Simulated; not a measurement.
# Eu4Rh2Si6, r2SCAN: a self-consistent calculation at fixed positions

Program: an electronic-structure code (development build), plane waves with its own PAW datasets. The cell is a known structure type with other elements put in, then strained and with its atoms displaced. It was generated, and needn't be a real material.

## Input

Lengths are in Å, energies in eV and positions fractional. Keys for the starting density, mixing and convergence are left out.

```yaml
crystal:
  lattice:
    - [4.352029, 7.088502, 0.265451]
    - [-4.397764, 7.114907, 0.014514]
    - [0.131483, 0.084693, 4.11577]
  atoms:
    - { symbol: Eu, position: [0.490566, 0.495711, 0.996632] }
    - { symbol: Eu, position: [0.502621, 0.013041, 0.969898] }
    - { symbol: Eu, position: [0.995459, 0.504613, 0.031451] }
    - { symbol: Rh, position: [0.311139, 0.333928, 0.476306] }
    - { symbol: Rh, position: [0.654574, 0.659178, 0.484437] }
    - { symbol: Si, position: [0.192747, 0.163711, 0.527407] }
    - { symbol: Si, position: [0.838522, 0.34242, 0.487589] }
    - { symbol: Si, position: [0.680165, 0.154927, 0.469523] }
    - { symbol: Si, position: [0.823193, 0.827129, 0.497062] }
    - { symbol: Si, position: [0.177069, 0.652146, 0.490268] }
    - { symbol: Si, position: [0.358483, 0.792799, 0.47042] }
    - { symbol: Eu, position: [0.032107, 0.972149, 0.952575] }
kpoints:
  mp_grid: { grid: [3, 3, 5], shift: [0.0, 0.0, 0.5] }
magnetization:
  spin_polarized: false
scf:
  occupations: { method: fermi_dirac }
hamiltonian:
  pseudopotentials: { kind: paw }
  xc: r2scan
basis:
  ecutwfc: 500
```

## Result

- Free energy: -51764.6352 eV per cell, -4313.7196 eV per atom (its zero depends on the PAW datasets)
- Energy extrapolated to zero smearing: -51764.4137 eV per cell
- Valence electrons: 126
- k-points at the start of the run: 23
- Spin: not polarised

Electrons near each atom are the smooth valence density's integral over a sphere (radii in Å: Eu 1.40, Rh 1.40, Si 1.40). The spheres may overlap, only waves up to 11 Å⁻¹ are summed, and the values aren't ionic charges.

| Atom | Electrons |
|---|---|
| Eu 1 | 14.70 |
| Eu 2 | 14.68 |
| Eu 3 | 14.70 |
| Rh 4 | 16.62 |
| Rh 5 | 16.57 |
| Si 6 | 3.79 |
| Si 7 | 3.37 |
| Si 8 | 3.33 |
| Si 9 | 3.41 |
| Si 10 | 3.59 |
| Si 11 | 3.70 |
| Eu 12 | 14.69 |

Long-wave Fourier components of the smooth valence density, as its integral over the cell times exp(-iG·r), in electrons:

| h k l | d, Å | Re | Im |
|---|---|---|---|
| 0 1 0 | 7.468 | -14.4 | 1.57 |
| 1 0 0 | 7.414 | -12.7 | -4.73 |
| 1 1 0 | 7.097 | -13.1 | 0.46 |
| 1 -1 0 | 4.369 | 21.9 | -2.12 |
| 1 2 0 | 4.175 | 22.2 | 7.27 |
| 2 1 0 | 4.146 | 21.5 | 0.31 |
| 0 0 1 | 4.108 | 8.88 | -0.28 |
| 0 2 0 | 3.734 | 27.7 | 0.53 |
| 1 0 1 | 3.709 | 10.2 | -0.82 |
| 2 0 0 | 3.707 | 24.8 | -5.05 |
| 0 1 -1 | 3.647 | 11.7 | -8.04 |
| 1 1 1 | 3.619 | 11.4 | 7.95 |
| 0 1 1 | 3.554 | 10.4 | 9.71 |
| 2 2 0 | 3.549 | 27.8 | -3.92 |

This state isn't known to be the ground state.
